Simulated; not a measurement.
# Pt2F4, r2SCAN: a self-consistent calculation at fixed positions

Program: an electronic-structure code (development build), plane waves with its own PAW datasets. The cell is a known structure type with other elements put in, at an estimated volume. It was generated, and needn't be a real material.

## Input

Lengths are in Å, energies in eV and positions fractional. Keys for the starting density, mixing and convergence are left out.

```yaml
crystal:
  lattice:
    - [4.935843, 0.0, 0.0]
    - [0.0, 4.935843, 0.0]
    - [0.0, 0.0, 3.370307]
  atoms:
    - { symbol: Pt, position: [0.0, 0.0, 0.0] }
    - { symbol: Pt, position: [0.5, 0.5, 0.5] }
    - { symbol: F, position: [0.302, 0.302, 0.0] }
    - { symbol: F, position: [0.198, 0.802, 0.5] }
    - { symbol: F, position: [0.698, 0.698, 0.0] }
    - { symbol: F, position: [0.802, 0.198, 0.5] }
kpoints:
  mp_grid: { grid: [4, 4, 5], shift: [0.0, 0.0, 0.0] }
magnetization:
  spin_polarized: false
scf:
  occupations: { method: fermi_dirac, width: 0.0262 }
  lower_state_search: "off"
hamiltonian:
  pseudopotentials: { kind: paw }
  xc: r2scan
basis:
  ecutwfc: 500
```

## Result

- Free energy: -28305.1997 eV per cell, -4717.5333 eV per atom (its zero depends on the PAW datasets)
- Energy extrapolated to zero smearing: -28305.1931 eV per cell
- Valence electrons: 64
- k-points at the start of the run: 18
- Spin: not polarised

Electrons near each atom are the smooth valence density's integral over a sphere (radii in Å: Pt 1.40, F 0.96). The spheres may overlap, only waves up to 11 Å⁻¹ are summed, and the values aren't ionic charges.

| Atom | Electrons |
|---|---|
| Pt 1 | 16.79 |
| Pt 2 | 16.79 |
| F 3 | 6.71 |
| F 4 | 6.71 |
| F 5 | 6.71 |
| F 6 | 6.71 |

Long-wave Fourier components of the smooth valence density, as its integral over the cell times exp(-iG·r), in electrons:

| h k l | d, Å | Re | Im |
|---|---|---|---|
| 1 1 0 | 3.490 | 26.6 | 0.00 |
| 1 -1 0 | 3.490 | 26.6 | 0.00 |
| 0 1 1 | 2.783 | 13.5 | 0.00 |
| 0 1 -1 | 2.783 | 13.5 | 0.00 |
| 1 0 1 | 2.783 | 13.5 | 0.00 |
| 1 0 -1 | 2.783 | 13.5 | 0.00 |
| 0 2 0 | 2.468 | 2.50 | 0.00 |
| 2 0 0 | 2.468 | 2.50 | 0.00 |
| 1 1 1 | 2.424 | -16.9 | 0.00 |
| 1 1 -1 | 2.424 | -16.9 | 0.00 |
| 1 -1 1 | 2.424 | 16.9 | 0.00 |
| 1 -1 -1 | 2.424 | 16.9 | 0.00 |
| 1 2 0 | 2.207 | 10.2 | 0.00 |
| 1 -2 0 | 2.207 | -10.2 | 0.00 |

This state isn't known to be the ground state.
